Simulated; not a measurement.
# Cr2Se4Cu2, a composed functional: a self-consistent calculation at fixed positions

Program: an electronic-structure code (development build), plane waves with its own PAW datasets. The cell is a slab in vacuum. It was generated, and needn't be a real material.

## Input

Lengths are in Å, energies in eV and positions fractional. Keys for the starting density, mixing and convergence are left out.

```yaml
crystal:
  lattice:
    - [6.856009, 0.0, 0.0]
    - [2.257705, -4.926623, 0.0]
    - [0.0, 0.0, 21.14120359]
  atoms:
    - { symbol: Cr, position: [0.017506, 0.499937, 0.40205847] }
    - { symbol: Cr, position: [0.82793, 0.61548, 0.56830913] }
    - { symbol: Se, position: [0.126403, 0.174137, 0.59794153] }
    - { symbol: Se, position: [0.373766, 0.054179, 0.44626527] }
    - { symbol: Se, position: [0.919601, 0.863391, 0.48658321] }
    - { symbol: Se, position: [0.461284, 0.53845, 0.51877108] }
    - { symbol: Cu, position: [0.220414, 0.90723, 0.51815466] }
    - { symbol: Cu, position: [0.606183, 0.219989, 0.45599279] }
kpoints:
  mp_grid: { grid: [3, 4, 1], shift: [0.0, 0.5, 0.0] }
magnetization:
  spin_polarized: false
scf:
  occupations: { method: fermi_dirac }
  lower_state_search: "off"
hamiltonian:
  pseudopotentials: { kind: paw }
  xc:
    exchange: { pbe: { weight: 1.0, kappa: 1.116, mu: 0.1169 } }
    correlation: { pbe: { weight: 1.0, beta: 0.0688 } }
efield:
  axis: 3
  dipole_correction: true
basis:
  ecutwfc: 420
```

## Result

- Free energy: -41495.2391 eV per cell, -5186.9049 eV per atom (its zero depends on the PAW datasets)
- Energy extrapolated to zero smearing: -41494.8670 eV per cell
- Valence electrons: 130
- k-points at the start of the run: 6
- Spin: not polarised

Electrons near each atom are the smooth valence density's integral over a sphere (radii in Å: Cr 1.40, Se 1.40, Cu 1.40). The spheres may overlap, only waves up to 11 Å⁻¹ are summed, and the values aren't ionic charges.

| Atom | Electrons |
|---|---|
| Cr 1 | 12.72 |
| Cr 2 | 12.87 |
| Se 3 | 15.06 |
| Se 4 | 15.23 |
| Se 5 | 15.21 |
| Se 6 | 15.57 |
| Cu 7 | 19.69 |
| Cu 8 | 19.11 |

Long-wave Fourier components of the smooth valence density, as the integral over the cell of the density times exp(-iG·r), in electrons:

| h k l | d, Å | Re | Im |
|---|---|---|---|
| 0 0 1 | 21.141 | -120 | -0.76 |
| 0 0 2 | 10.571 | 94.6 | 2.11 |
| 0 0 3 | 7.047 | -61.3 | -4.23 |
| 1 0 0 | 6.233 | 6.16 | -14.1 |
| 1 0 1 | 5.978 | 0.56 | 18.6 |
| 1 0 -1 | 5.978 | -5.82 | 6.48 |
| 1 0 2 | 5.369 | -11.5 | -19.8 |
| 1 0 -2 | 5.369 | -0.82 | 2.54 |
| 0 0 4 | 5.285 | 30.0 | 6.73 |
| 1 1 0 | 5.012 | -3.03 | -5.61 |
| 0 1 0 | 4.927 | 11.6 | -2.92 |
| 1 1 1 | 4.877 | 13.4 | 7.59 |
| 1 1 -1 | 4.877 | -15.6 | -1.11 |
| 0 1 1 | 4.798 | -15.1 | 1.37 |

This state isn't known to be the ground state. Spin polarisation was switched off, and a magnetic state may lie much lower.
